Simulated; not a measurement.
# S2TaRb, B3LYP: a self-consistent calculation at fixed positions

Program: an electronic-structure code (development build), plane waves with its own PAW datasets. The cell is a known structure type with other elements put in, at an estimated volume, with no exact symmetry. It was generated, and needn't be a real material.

## Input

Lengths are in Å, energies in eV and positions fractional. Keys for the starting density, mixing and convergence are left out.

```yaml
crystal:
  lattice:
    - [2.02371837, 3.49888101, 0.01926358]
    - [-2.02091976, 3.49726578, 0.00181363]
    - [-1.99048981, 1.18708565, 7.26572273]
  atoms:
    - { symbol: S, position: [0.234403, 0.525372, 0.706648] }
    - { symbol: S, position: [0.733323, 0.480752, 0.289369] }
    - { symbol: Ta, position: [0.507907, 0.968133, 0.526542] }
    - { symbol: Rb, position: [0.053974, 0.994148, 0.002698] }
kpoints:
  mp_grid: { grid: [3, 3, 2], shift: [0, 0, 0] }
magnetization:
  spin_polarized: false
scf:
  occupations: { method: gaussian, width: 0.1295 }
hamiltonian:
  pseudopotentials: { kind: paw }
  xc: b3lyp
basis:
  ecutwfc: 420
```

## Result

The hybrid ran on the mesh above. Its free energy and density were then corrected to a 5×5×3 mesh, by adding the change that a BLYP run showed between the two meshes.

- Free energy: -15039.8925 eV per cell, -3759.9731 eV per atom (its zero depends on the PAW datasets)
- Valence electrons: 34
- k-points at the start of the run: 10
- Spin: not polarised

Electrons near each atom are the smooth valence density's integral over a sphere (radii in Å: S 1.32, Ta 1.40, Rb 1.40). The spheres may overlap, only waves up to 11 Å⁻¹ are summed, and the values aren't ionic charges.

| Atom | Electrons |
|---|---|
| S 1 | 5.39 |
| S 2 | 5.27 |
| Ta 3 | 10.67 |
| Rb 4 | 7.52 |

Long-wave Fourier components of the smooth valence density, as its integral over the cell times exp(-iG·r), in electrons:

| h k l | d, Å | Re | Im |
|---|---|---|---|
| 0 0 1 | 7.271 | -6.20 | 1.66 |
| 0 0 2 | 3.635 | 6.29 | -2.86 |
| 1 0 0 | 3.464 | -2.84 | -1.24 |
| 0 1 1 | 3.454 | -1.75 | -0.14 |
| 1 1 0 | 3.451 | -1.73 | -2.53 |
| 0 1 0 | 3.337 | 5.58 | 1.77 |
| 1 1 1 | 3.337 | 5.50 | -2.21 |
| 1 0 -1 | 3.325 | 5.60 | -1.18 |
| 1 0 1 | 2.961 | 15.0 | -2.24 |
| 0 1 2 | 2.940 | 15.1 | -0.80 |
| 1 1 -1 | 2.936 | 14.5 | 1.15 |
| 1 1 2 | 2.737 | -0.57 | 0.02 |
| 0 1 -1 | 2.736 | 0.02 | -1.95 |
| 1 0 -2 | 2.717 | 0.18 | -2.52 |

This state isn't known to be the ground state.
